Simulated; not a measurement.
# SrMn2O3F3Zr, a composed functional: a self-consistent calculation at fixed positions

Program: an electronic-structure code (development build), plane waves with its own PAW datasets. The cell is a stack of two films. It was generated, and needn't be a real material.

## Input

Lengths are in Å, energies in eV and positions fractional. Keys for the starting density, mixing and convergence are left out.

```yaml
crystal:
  lattice:
    - [3.843158, -2.2e-05, 5.1e-05]
    - [2.2e-05, -3.843368, 0.000177]
    - [0.000108, -0.000372, 8.100883]
  atoms:
    - { symbol: Sr, position: [0.235998, 0.480015, 0.354873] }
    - { symbol: Mn, position: [0.717556, 0.992288, 0.115336], spin: 4.5 }
    - { symbol: O, position: [0.721952, 0.998833, 0.357187] }
    - { symbol: O, position: [0.720074, 0.516271, 0.116294] }
    - { symbol: O, position: [0.222536, 0.984111, 0.126908] }
    - { symbol: F, position: [0.40117, 0.207273, 0.618918] }
    - { symbol: F, position: [0.89697, 0.241686, 0.874535] }
    - { symbol: F, position: [0.391549, 0.705118, 0.881352] }
    - { symbol: Zr, position: [0.870022, 0.751777, 0.62924] }
    - { symbol: Mn, position: [0.373867, 0.263259, 0.881135], spin: -4.5 }
kpoints:
  mp_grid: { grid: [5, 5, 3], shift: [0.5, 0.5, 0.5] }
magnetization:
  spin_polarized: true
scf:
  occupations: { method: fermi_dirac, width: 0.0358 }
hamiltonian:
  pseudopotentials: { kind: paw }
  xc: { exchange: r2scan, correlation: pbesol }
basis:
  ecutwfc: 500
```

## Result

- Free energy: -19726.1425 eV per cell, -1972.6142 eV per atom (its zero depends on the PAW datasets)
- Energy extrapolated to zero smearing: -19726.1377 eV per cell
- Valence electrons: 91
- k-points at the start of the run: 38
- Spin: collinear
- Total spin moment of the cell: about 1.3 μB

Electrons near each atom are the smooth valence density's integral over a sphere (radii in Å: Sr 1.40, Mn 1.40, O 0.95, F 0.96, Zr 1.40). The spheres may overlap, only waves up to 11 Å⁻¹ are summed, and the values aren't ionic charges. The spin moments are the program's own, from other spheres that don't overlap.

| Atom | Electrons | Spin moment, μB |
|---|---|---|
| Sr 1 | 8.14 | 0.06 |
| Mn 2 | 15.35 | 2.99 |
| O 3 | 5.67 | -0.01 |
| O 4 | 5.77 | 0.02 |
| O 5 | 5.77 | -0.01 |
| F 6 | 6.76 | 0.00 |
| F 7 | 6.86 | -0.05 |
| F 8 | 6.90 | -0.05 |
| Zr 9 | 9.92 | 1.15 |
| Mn 10 | 15.45 | -3.49 |

Long-wave Fourier components of the smooth valence density, as its integral over the cell times exp(-iG·r), in electrons:

| h k l | d, Å | Re | Im |
|---|---|---|---|
| 0 0 1 | 8.101 | 17.8 | 2.20 |
| 0 0 2 | 4.050 | 0.68 | -0.90 |
| 0 1 0 | 3.843 | 10.1 | -9.26 |
| 1 0 0 | 3.843 | -10.7 | 3.83 |
| 0 1 1 | 3.473 | 12.6 | -14.7 |
| 1 0 1 | 3.472 | 3.38 | -1.61 |
| 0 1 -1 | 3.472 | -1.89 | 0.23 |
| 1 0 -1 | 3.472 | -17.6 | 4.77 |
| 0 1 2 | 2.788 | 12.9 | -13.7 |
| 1 0 2 | 2.788 | 15.9 | -4.12 |
| 1 0 -2 | 2.788 | -19.1 | 5.20 |
| 0 1 -2 | 2.788 | -11.8 | 12.2 |
| 1 1 0 | 2.718 | -9.18 | 16.6 |
| 1 -1 0 | 2.718 | 7.65 | 3.89 |

This state isn't known to be the ground state.
